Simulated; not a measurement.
# Sn2Co2Y2, PBE: a self-consistent calculation at fixed positions

Program: an electronic-structure code (development build), plane waves with its own PAW datasets. The cell is a known structure type with other elements put in, then strained and with its atoms displaced. It was generated, and needn't be a real material.

## Input

Lengths are in Å, energies in eV and positions fractional. Keys for the starting density, mixing and convergence are left out.

```yaml
crystal:
  lattice:
    - [4.920497, 0.017484, 0.01778]
    - [-2.445107, 4.201596, -0.011291]
    - [0.022355, -0.003486, 6.112596]
  atoms:
    - { symbol: Sn, position: [0.355875, 0.683848, 0.748342] }
    - { symbol: Sn, position: [0.668736, 0.327924, 0.243334] }
    - { symbol: Co, position: [0.303004, 0.655814, 0.254164] }
    - { symbol: Co, position: [0.659306, 0.322837, 0.744115] }
    - { symbol: "Y", position: [0.006775, 0.998043, 0.02155] }
    - { symbol: "Y", position: [0.998038, 0.004049, 0.49241] }
kpoints:
  mp_grid: { grid: [4, 4, 3], shift: [0.5, 0.5, 0.0] }
magnetization:
  spin_polarized: false
scf:
  occupations: { method: fermi_dirac }
  lower_state_search: "off"
hamiltonian:
  pseudopotentials: { kind: paw }
  xc: pbe
basis:
  ecutwfc: 420
```

## Result

- Free energy: -29999.6980 eV per cell, -4999.9497 eV per atom (its zero depends on the PAW datasets)
- Energy extrapolated to zero smearing: -29999.6291 eV per cell
- Valence electrons: 84
- k-points at the start of the run: 24
- Spin: not polarised

Electrons near each atom are the smooth valence density's integral over a sphere (radii in Å: Sn 1.40, Co 1.39, Y 1.40). The spheres may overlap, only waves up to 11 Å⁻¹ are summed, and the values aren't ionic charges.

| Atom | Electrons |
|---|---|
| Sn 1 | 12.28 |
| Sn 2 | 12.33 |
| Co 3 | 16.40 |
| Co 4 | 16.34 |
| Y 5 | 8.97 |
| Y 6 | 9.00 |

Long-wave Fourier components of the smooth valence density, as its integral over the cell times exp(-iG·r), in electrons:

| h k l | d, Å | Re | Im |
|---|---|---|---|
| 0 0 1 | 6.112 | -0.69 | -1.62 |
| 1 0 0 | 4.261 | -9.56 | -0.84 |
| 1 -1 0 | 4.235 | -12.3 | -0.55 |
| 0 1 0 | 4.210 | -9.10 | -0.75 |
| 1 0 1 | 3.505 | -8.79 | -5.24 |
| 1 -1 1 | 3.492 | 6.77 | -0.16 |
| 1 0 -1 | 3.486 | 9.19 | 5.20 |
| 1 -1 -1 | 3.470 | -6.28 | -1.51 |
| 0 1 -1 | 3.469 | -6.65 | -1.11 |
| 0 1 1 | 3.465 | 7.10 | 1.03 |
| 0 0 2 | 3.056 | -31.7 | -2.07 |
| 1 0 2 | 2.490 | 26.9 | 0.43 |
| 1 -1 2 | 2.486 | 25.8 | 0.02 |
| 1 0 -2 | 2.477 | 23.5 | 0.58 |

This state isn't known to be the ground state.
